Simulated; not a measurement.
# Hg8, r2SCAN: a self-consistent calculation at fixed positions

Program: an electronic-structure code (development build), plane waves with its own PAW datasets. The cell is strained, with displaced atoms. It was generated, and needn't be a real material.

## Input

Lengths are in Å, energies in eV and positions fractional. Keys for the starting density, mixing and convergence are left out.

```yaml
crystal:
  lattice:
    - [5.063704, -2.795527, -0.024592]
    - [2.051364, 5.634948, 0.135679]
    - [2.075324, 1.532092, 5.383101]
  atoms:
    - { symbol: Hg, position: [0.994208, 0.001587, 0.005653] }
    - { symbol: Hg, position: [0.993535, 0.994246, 0.509916] }
    - { symbol: Hg, position: [0.02123, 0.515049, 0.002394] }
    - { symbol: Hg, position: [0.997757, 0.517577, 0.511815] }
    - { symbol: Hg, position: [0.495288, 0.732398, 0.013503] }
    - { symbol: Hg, position: [0.504427, 0.737783, 0.498417] }
    - { symbol: Hg, position: [0.504587, 0.232532, 0.003192] }
    - { symbol: Hg, position: [0.516271, 0.271545, 0.487402] }
kpoints:
  mp_grid: { grid: [3, 4, 4], shift: [0.0, 0.0, 0.0] }
magnetization:
  spin_polarized: false
scf:
  occupations: { method: tetrahedron }
  lower_state_search: "off"
hamiltonian:
  pseudopotentials: { kind: paw }
  xc: r2scan
basis:
  ecutwfc: 500
```

## Result

- Free energy: -110622.1074 eV per cell, -13827.7634 eV per atom (its zero depends on the PAW datasets)
- Valence electrons: 160
- k-points at the start of the run: 26
- Spin: not polarised

Electrons near each atom are the smooth valence density's integral over a sphere (radii in Å: Hg 1.40). The spheres may overlap, only waves up to 11 Å⁻¹ are summed, and the values aren't ionic charges.

| Atom | Electrons |
|---|---|
| Hg 1 | 18.60 |
| Hg 2 | 18.60 |
| Hg 3 | 18.61 |
| Hg 4 | 18.62 |
| Hg 5 | 18.62 |
| Hg 6 | 18.62 |
| Hg 7 | 18.59 |
| Hg 8 | 18.61 |

Long-wave Fourier components of the smooth valence density, as its integral over the cell times exp(-iG·r), in electrons:

| h k l | d, Å | Re | Im |
|---|---|---|---|
| 1 0 0 | 5.522 | -0.07 | 1.49 |
| 0 1 0 | 5.380 | -3.44 | 4.02 |
| 0 0 1 | 5.334 | 0.06 | -1.83 |
| 0 1 1 | 4.971 | 3.23 | -1.45 |
| 1 0 1 | 4.452 | -0.11 | -0.04 |
| 1 -1 0 | 4.431 | 1.39 | -0.53 |
| 1 1 1 | 3.722 | -3.02 | 0.84 |
| 1 -1 -1 | 3.667 | -3.05 | 3.59 |
| 1 1 0 | 3.455 | 5.15 | 5.64 |
| 1 0 -1 | 3.421 | -0.15 | -7.74 |
| 1 -1 1 | 3.197 | -2.60 | 2.23 |
| 0 1 -1 | 3.180 | 2.91 | -0.80 |
| 0 2 1 | 2.950 | 0.23 | -4.19 |
| 0 1 2 | 2.927 | 1.09 | 2.54 |

This state isn't known to be the ground state.
